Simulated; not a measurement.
# Ti2Sb2Tb2, PBE: a self-consistent calculation at fixed positions

Program: an electronic-structure code (development build), plane waves with its own PAW datasets. The cell is a known structure type with other elements put in, then strained and with its atoms displaced. It was generated, and needn't be a real material.

## Input

Lengths are in Å, energies in eV and positions fractional. Keys for the starting density, mixing and convergence are left out.

```yaml
crystal:
  lattice:
    - [4.301645, 0.005277, -0.01748]
    - [0.005277, 4.307387, -0.015023]
    - [-0.033042, -0.028397, 8.200615]
  atoms:
    - { symbol: Ti, position: [0.760137, 0.255863, 0.991485] }
    - { symbol: Ti, position: [0.249789, 0.768281, 0.015826] }
    - { symbol: Sb, position: [0.283078, 0.250237, 0.242266] }
    - { symbol: Sb, position: [0.740694, 0.736378, 0.743704] }
    - { symbol: Tb, position: [0.249369, 0.259516, 0.654671] }
    - { symbol: Tb, position: [0.737141, 0.75509, 0.337434] }
kpoints:
  mp_grid: { grid: [4, 4, 3], shift: [0.0, 0.0, 0.0] }
magnetization:
  spin_polarized: false
scf:
  occupations: { method: fermi_dirac }
  lower_state_search: "off"
hamiltonian:
  pseudopotentials: { kind: paw }
  xc: pbe
basis:
  ecutwfc: 420
```

## Result

- Free energy: -37849.7797 eV per cell, -6308.2966 eV per atom (its zero depends on the PAW datasets)
- Energy extrapolated to zero smearing: -37848.8820 eV per cell
- Valence electrons: 92
- k-points at the start of the run: 26
- Spin: not polarised

Electrons near each atom are the smooth valence density's integral over a sphere (radii in Å: Ti 1.40, Sb 1.40, Tb 1.40). The spheres may overlap, only waves up to 11 Å⁻¹ are summed, and the values aren't ionic charges.

| Atom | Electrons |
|---|---|
| Ti 1 | 10.70 |
| Ti 2 | 10.72 |
| Sb 3 | 13.33 |
| Sb 4 | 13.28 |
| Tb 5 | 16.86 |
| Tb 6 | 16.88 |

Long-wave Fourier components of the smooth valence density, as its integral over the cell times exp(-iG·r), in electrons:

| h k l | d, Å | Re | Im |
|---|---|---|---|
| 0 0 1 | 8.200 | 3.28 | -0.98 |
| 0 1 0 | 4.307 | -0.68 | -0.06 |
| 1 0 0 | 4.301 | -3.56 | 0.17 |
| 0 0 2 | 4.100 | -16.0 | -3.38 |
| 0 1 -1 | 3.824 | -2.13 | 1.61 |
| 1 0 -1 | 3.822 | 0.41 | -2.92 |
| 0 1 1 | 3.802 | 4.02 | -2.52 |
| 1 0 1 | 3.797 | 1.68 | 2.28 |
| 1 1 0 | 3.047 | -26.8 | -0.91 |
| 1 -1 0 | 3.040 | 26.7 | -0.68 |
| 0 1 -2 | 2.980 | 20.3 | -2.01 |
| 1 0 -2 | 2.980 | 26.5 | -0.50 |
| 0 1 2 | 2.959 | -17.4 | -0.35 |
| 1 0 2 | 2.956 | -20.0 | -1.74 |

This state isn't known to be the ground state.
